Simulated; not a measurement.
# Ta2B6Ag2, r2SCANh: a self-consistent calculation at fixed positions

Program: an electronic-structure code (development build), plane waves with its own PAW datasets. The cell is a known structure type with other elements put in, at an estimated volume. It was generated, and needn't be a real material.

## Input

Lengths are in Å, energies in eV and positions fractional. Keys for the starting density, mixing and convergence are left out.

```yaml
crystal:
  lattice:
    - [5.485786, 0.0, 0.0]
    - [-2.742893, 4.750835, 0.0]
    - [0.0, -3.16722, 4.536975]
  atoms:
    - { symbol: Ta, position: [0.0, 0.0, 0.0] }
    - { symbol: Ta, position: [0.5, 0.0, 0.5] }
    - { symbol: B, position: [0.8108, 0.5117, 0.753] }
    - { symbol: B, position: [0.2413, 0.0521, 0.753] }
    - { symbol: B, position: [0.7009, 0.9422, 0.753] }
    - { symbol: B, position: [0.7413, 0.9422, 0.253] }
    - { symbol: B, position: [0.2009, 0.5117, 0.253] }
    - { symbol: B, position: [0.3108, 0.0521, 0.253] }
    - { symbol: Ag, position: [0.2492, 0.4984, 0.7476] }
    - { symbol: Ag, position: [0.7492, 0.4984, 0.2476] }
kpoints:
  mp_grid: { grid: [2, 3, 2], shift: [0, 0, 0] }
magnetization:
  spin_polarized: false
scf:
  occupations: { method: fermi_dirac, width: 0.0813 }
hamiltonian:
  pseudopotentials: { kind: paw }
  xc: r2scanh
basis:
  ecutwfc: 500
```

## Result

The hybrid ran on the mesh above. Its free energy and density were then corrected to a 4×5×4 mesh, by adding the change that an r2SCAN run showed between the two meshes.

- Free energy: -36012.3112 eV per cell, -3601.2311 eV per atom (its zero depends on the PAW datasets)
- Valence electrons: 82
- k-points at the start of the run: 8
- Spin: not polarised

Electrons near each atom are the smooth valence density's integral over a sphere (radii in Å: Ta 1.40, B 1.15, Ag 1.40). The spheres may overlap, only waves up to 11 Å⁻¹ are summed, and the values aren't ionic charges.

| Atom | Electrons |
|---|---|
| Ta 1 | 12.88 |
| Ta 2 | 12.88 |
| B 3 | 3.03 |
| B 4 | 3.02 |
| B 5 | 3.02 |
| B 6 | 3.03 |
| B 7 | 3.03 |
| B 8 | 3.02 |
| Ag 9 | 18.04 |
| Ag 10 | 18.04 |

Long-wave Fourier components of the smooth valence density, as its integral over the cell times exp(-iG·r), in electrons:

| h k l | d, Å | Re | Im |
|---|---|---|---|
| 0 1 0 | 3.896 | -8.84 | 0.14 |
| 1 0 -1 | 3.896 | -8.82 | -0.14 |
| 1 -1 1 | 3.896 | -8.81 | 0.13 |
| 0 1 -2 | 2.766 | 33.9 | -0.89 |
| 1 0 1 | 2.766 | 33.9 | 0.88 |
| 1 -1 -1 | 2.766 | 33.9 | -0.88 |
| 1 1 -1 | 2.743 | 33.1 | 0.01 |
| 1 -2 1 | 2.743 | 33.1 | 0.00 |
| 2 -1 0 | 2.743 | 33.1 | -0.01 |
| 1 1 -2 | 2.347 | 2.02 | 0.06 |
| 1 -2 2 | 2.347 | -2.01 | 0.05 |
| 1 1 0 | 2.347 | -2.02 | 0.06 |
| 1 -2 0 | 2.347 | 2.01 | 0.06 |
| 2 -1 1 | 2.347 | 2.01 | -0.05 |

This state isn't known to be the ground state.
